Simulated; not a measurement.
# Pb2Hf4, PBE: a self-consistent calculation at fixed positions

Program: an electronic-structure code (development build), plane waves with its own PAW datasets. The cell is a known structure type with other elements put in, then strained and with its atoms displaced. It was generated, and needn't be a real material.

## Input

Lengths are in Å, energies in eV and positions fractional. Keys for the starting density, mixing and convergence are left out.

```yaml
crystal:
  lattice:
    - [-3.425911, 3.323019, 2.880177]
    - [3.529605, -3.318027, 3.000549]
    - [3.603412, 3.495528, -2.87409]
  atoms:
    - { symbol: Pb, position: [0.224703, 0.237883, 0.029084] }
    - { symbol: Pb, position: [0.683713, 0.709349, 0.033617] }
    - { symbol: Hf, position: [0.66108, 0.112759, 0.825973] }
    - { symbol: Hf, position: [0.163364, 0.352956, 0.498319] }
    - { symbol: Hf, position: [0.303145, 0.849073, 0.176723] }
    - { symbol: Hf, position: [0.869376, 0.768738, 0.522241] }
kpoints:
  mp_grid: { grid: [4, 4, 4], shift: [0.5, 0.0, 0.5] }
magnetization:
  spin_polarized: false
scf:
  occupations: { method: fermi_dirac }
  lower_state_search: "off"
hamiltonian:
  pseudopotentials: { kind: paw }
  xc: pbe
basis:
  ecutwfc: 420
```

## Result

- Free energy: -86695.1033 eV per cell, -14449.1839 eV per atom (its zero depends on the PAW datasets)
- Energy extrapolated to zero smearing: -86695.0343 eV per cell
- Valence electrons: 132
- k-points at the start of the run: 32
- Spin: not polarised

Electrons near each atom are the smooth valence density's integral over a sphere (radii in Å: Pb 1.40, Hf 1.40). The spheres may overlap, only waves up to 11 Å⁻¹ are summed, and the values aren't ionic charges.

| Atom | Electrons |
|---|---|
| Pb 1 | 12.58 |
| Pb 2 | 12.55 |
| Hf 3 | 23.89 |
| Hf 4 | 23.82 |
| Hf 5 | 23.90 |
| Hf 6 | 23.98 |

Long-wave Fourier components of the smooth valence density, as its integral over the cell times exp(-iG·r), in electrons:

| h k l | d, Å | Re | Im |
|---|---|---|---|
| 0 0 1 | 5.053 | -2.68 | -1.61 |
| 1 -1 0 | 4.803 | 5.08 | 10.3 |
| 0 1 0 | 4.614 | 16.7 | 7.43 |
| 1 0 -1 | 4.457 | 0.15 | 2.64 |
| 1 0 0 | 4.451 | 4.74 | -5.44 |
| 0 1 -1 | 4.449 | -3.39 | -7.13 |
| 1 -1 -1 | 3.561 | -14.1 | -3.15 |
| 1 -1 1 | 3.406 | -29.3 | -5.26 |
| 1 1 -1 | 2.939 | 51.3 | -14.0 |
| 0 1 1 | 2.866 | 36.6 | 0.90 |
| 1 0 -2 | 2.789 | 46.0 | 3.18 |
| 1 0 1 | 2.785 | -55.7 | 0.09 |
| 1 -2 0 | 2.772 | -52.5 | -14.9 |
| 0 1 -2 | 2.748 | -45.9 | -1.99 |

This state isn't known to be the ground state.
